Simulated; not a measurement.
# Rh2Si4, a composed functional: a self-consistent calculation at fixed positions

Program: an electronic-structure code (development build), plane waves with its own PAW datasets. The cell is a known structure type with other elements put in, at an estimated volume. It was generated, and needn't be a real material.

## Input

Lengths are in Å, energies in eV and positions fractional. Keys for the starting density, mixing and convergence are left out.

```yaml
crystal:
  lattice:
    - [0.0, 3.639939, 0.0]
    - [3.639939, 0.0, 0.0]
    - [1.819969, 1.819969, -6.300777]
  atoms:
    - { symbol: Rh, position: [0.0, 0.0, 0.0] }
    - { symbol: Rh, position: [0.75, 0.25, 0.5] }
    - { symbol: Si, position: [0.417, 0.417, 0.166] }
    - { symbol: Si, position: [0.167, 0.667, 0.666] }
    - { symbol: Si, position: [0.333, 0.833, 0.334] }
    - { symbol: Si, position: [0.583, 0.583, 0.834] }
kpoints:
  mp_grid: { grid: [3, 3, 2], shift: [0, 0, 0] }
magnetization:
  spin_polarized: false
scf:
  occupations: { method: fermi_dirac }
hamiltonian:
  pseudopotentials: { kind: paw }
  xc:
    exchange: pbe
    correlation: pbe
    exx: [{ coeff: 0.165, omega: 0.583 }, { coeff: 0.071 }]
basis:
  ecutwfc: 420
```

## Result

The hybrid ran on the mesh above. Its free energy and density were then corrected to a 5×5×3 mesh, by adding the change that a PBE run showed between the two meshes.

- Free energy: -15348.9402 eV per cell, -2558.1567 eV per atom (its zero depends on the PAW datasets)
- Valence electrons: 50
- k-points at the start of the run: 8
- Spin: not polarised

Electrons near each atom are the smooth valence density's integral over a sphere (radii in Å: Rh 1.40, Si 1.40). The spheres may overlap, only waves up to 11 Å⁻¹ are summed, and the values aren't ionic charges.

| Atom | Electrons |
|---|---|
| Rh 1 | 16.29 |
| Rh 2 | 16.29 |
| Si 3 | 4.20 |
| Si 4 | 4.20 |
| Si 5 | 4.20 |
| Si 6 | 4.20 |

Long-wave Fourier components of the smooth valence density, as its integral over the cell times exp(-iG·r), in electrons:

| h k l | d, Å | Re | Im |
|---|---|---|---|
| 0 1 0 | 3.497 | 9.29 | -9.29 |
| 0 1 1 | 3.497 | 9.29 | 9.29 |
| 1 0 0 | 3.497 | 9.29 | 9.29 |
| 1 0 1 | 3.497 | 9.29 | -9.29 |
| 0 0 2 | 3.150 | 20.0 | 0.00 |
| 0 1 2 | 2.751 | 10.0 | -10.0 |
| 0 1 -1 | 2.751 | 10.0 | 10.0 |
| 1 0 2 | 2.751 | 10.0 | 10.0 |
| 1 0 -1 | 2.751 | 10.0 | -10.0 |
| 1 1 0 | 2.383 | 18.0 | 0.00 |
| 1 -1 1 | 2.383 | 18.0 | 0.00 |
| 1 -1 -1 | 2.383 | 18.0 | 0.00 |
| 1 1 2 | 2.383 | 18.0 | 0.00 |
| 0 1 3 | 2.072 | 7.20 | 7.20 |

This state isn't known to be the ground state.
